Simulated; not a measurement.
# Sr4Cl8Cr2, r2SCAN: a self-consistent calculation at fixed positions

Program: an electronic-structure code (development build), plane waves with its own PAW datasets. The cell is a known structure type with other elements put in, then strained and with its atoms displaced. It was generated, and needn't be a real material.

## Input

Lengths are in Å, energies in eV and positions fractional. Keys for the starting density, mixing and convergence are left out.

```yaml
crystal:
  lattice:
    - [4.098957, -0.005055, -0.002505]
    - [-0.014868, 12.245405, 0.002669]
    - [-0.315866, 0.001986, 7.195116]
  atoms:
    - { symbol: Sr, position: [0.542158, 0.183569, 0.401752] }
    - { symbol: Sr, position: [0.485771, 0.678557, 0.06762] }
    - { symbol: Sr, position: [0.426186, 0.824006, 0.625738] }
    - { symbol: Sr, position: [0.490653, 0.339009, 0.893892] }
    - { symbol: Cl, position: [0.036984, 0.200102, 0.094913] }
    - { symbol: Cl, position: [0.009726, 0.70157, 0.335179] }
    - { symbol: Cl, position: [0.003863, 0.807042, 0.875894] }
    - { symbol: Cl, position: [0.983235, 0.299139, 0.621033] }
    - { symbol: Cr, position: [0.988442, 0.012077, 0.999961] }
    - { symbol: Cr, position: [0.969394, 0.502936, 0.493333] }
    - { symbol: Cl, position: [0.429237, 0.96989, 0.253795] }
    - { symbol: Cl, position: [0.571145, 0.451882, 0.255285] }
    - { symbol: Cl, position: [0.555582, 0.04807, 0.744683] }
    - { symbol: Cl, position: [0.439783, 0.534368, 0.730188] }
kpoints:
  mp_grid: { grid: [5, 2, 3], shift: [0.5, 0.0, 0.5] }
magnetization:
  spin_polarized: false
scf:
  occupations: { method: fermi_dirac }
  lower_state_search: "off"
hamiltonian:
  pseudopotentials: { kind: paw }
  xc: r2scan
basis:
  ecutwfc: 500
```

## Result

- Free energy: -29672.1066 eV per cell, -2119.4362 eV per atom (its zero depends on the PAW datasets)
- Energy extrapolated to zero smearing: -29671.9172 eV per cell
- Valence electrons: 124
- k-points at the start of the run: 16
- Spin: not polarised

Electrons near each atom are the smooth valence density's integral over a sphere (radii in Å: Sr 1.40, Cl 1.28, Cr 1.40). The spheres may overlap, only waves up to 11 Å⁻¹ are summed, and the values aren't ionic charges.

| Atom | Electrons |
|---|---|
| Sr 1 | 8.03 |
| Sr 2 | 8.06 |
| Sr 3 | 8.08 |
| Sr 4 | 8.07 |
| Cl 5 | 6.31 |
| Cl 6 | 6.28 |
| Cl 7 | 6.36 |
| Cl 8 | 6.32 |
| Cr 9 | 13.02 |
| Cr 10 | 13.01 |
| Cl 11 | 6.24 |
| Cl 12 | 6.27 |
| Cl 13 | 6.25 |
| Cl 14 | 6.29 |

Long-wave Fourier components of the smooth valence density, as its integral over the cell times exp(-iG·r), in electrons:

| h k l | d, Å | Re | Im |
|---|---|---|---|
| 0 1 0 | 12.245 | -0.66 | -1.87 |
| 0 0 1 | 7.195 | 2.08 | 2.02 |
| 0 1 1 | 6.205 | 18.9 | 1.83 |
| 0 1 -1 | 6.202 | 20.0 | 0.90 |
| 0 2 0 | 6.123 | 8.58 | -0.81 |
| 0 2 1 | 4.664 | -13.2 | -2.21 |
| 0 2 -1 | 4.662 | 9.59 | -1.01 |
| 1 0 0 | 4.095 | -0.38 | -0.27 |
| 0 3 0 | 4.082 | -0.23 | -4.72 |
| 1 -1 0 | 3.886 | -4.44 | -3.07 |
| 1 1 0 | 3.881 | 6.95 | -2.15 |
| 1 0 -1 | 3.629 | -1.03 | -0.05 |
| 0 0 2 | 3.598 | 9.90 | 0.72 |
| 0 3 1 | 3.551 | 28.4 | -7.60 |

This state isn't known to be the ground state.
